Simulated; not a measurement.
# Cd2Pd2, PBE: a self-consistent calculation at fixed positions

Program: an electronic-structure code (development build), plane waves with its own PAW datasets. The cell is strained, with displaced atoms. It was generated, and needn't be a real material.

## Input

Lengths are in Å, energies in eV and positions fractional. Keys for the starting density, mixing and convergence are left out.

```yaml
crystal:
  lattice:
    - [6.135542, 0.040195, -0.015254]
    - [0.020097, 3.039334, 0.037871]
    - [-0.009147, 0.045419, 3.690637]
  atoms:
    - { symbol: Cd, position: [0.992238, 0.985942, 0.052457] }
    - { symbol: Cd, position: [0.514584, 0.071758, 0.988468] }
    - { symbol: Pd, position: [0.228652, 0.482801, 0.450986] }
    - { symbol: Pd, position: [0.776521, 0.495535, 0.527213] }
kpoints:
  mp_grid: { grid: [3, 6, 5], shift: [0.0, 0.0, 0.0] }
magnetization:
  spin_polarized: false
scf:
  occupations: { method: fermi_dirac }
  lower_state_search: "off"
hamiltonian:
  pseudopotentials: { kind: paw }
  xc: pbe
basis:
  ecutwfc: 420
```

## Result

- Free energy: -30455.6048 eV per cell, -7613.9012 eV per atom (its zero depends on the PAW datasets)
- Energy extrapolated to zero smearing: -30455.5815 eV per cell
- Valence electrons: 76
- k-points at the start of the run: 46
- Spin: not polarised

Electrons near each atom are the smooth valence density's integral over a sphere (radii in Å: Cd 1.40, Pd 1.40). The spheres may overlap, only waves up to 11 Å⁻¹ are summed, and the values aren't ionic charges.

| Atom | Electrons |
|---|---|
| Cd 1 | 19.03 |
| Cd 2 | 18.81 |
| Pd 3 | 17.31 |
| Pd 4 | 17.35 |

Long-wave Fourier components of the smooth valence density, as its integral over the cell times exp(-iG·r), in electrons:

| h k l | d, Å | Re | Im |
|---|---|---|---|
| 1 0 0 | 6.135 | 4.89 | 2.43 |
| 0 0 1 | 3.690 | 3.47 | -5.61 |
| 1 0 -1 | 3.169 | 1.39 | 7.25 |
| 1 0 1 | 3.155 | -9.78 | -4.08 |
| 2 0 0 | 3.067 | 4.35 | -0.43 |
| 0 1 0 | 3.038 | 2.23 | -6.33 |
| 1 1 0 | 2.737 | -2.39 | 8.02 |
| 1 -1 0 | 2.709 | -1.57 | -4.68 |
| 0 1 1 | 2.375 | 38.8 | -4.32 |
| 2 0 -1 | 2.365 | 39.1 | -0.08 |
| 2 0 1 | 2.353 | 37.4 | -3.17 |
| 0 1 -1 | 2.317 | 37.0 | -1.04 |
| 1 1 1 | 2.220 | 8.04 | 3.60 |
| 1 -1 -1 | 2.209 | -2.18 | 0.37 |

This state isn't known to be the ground state.
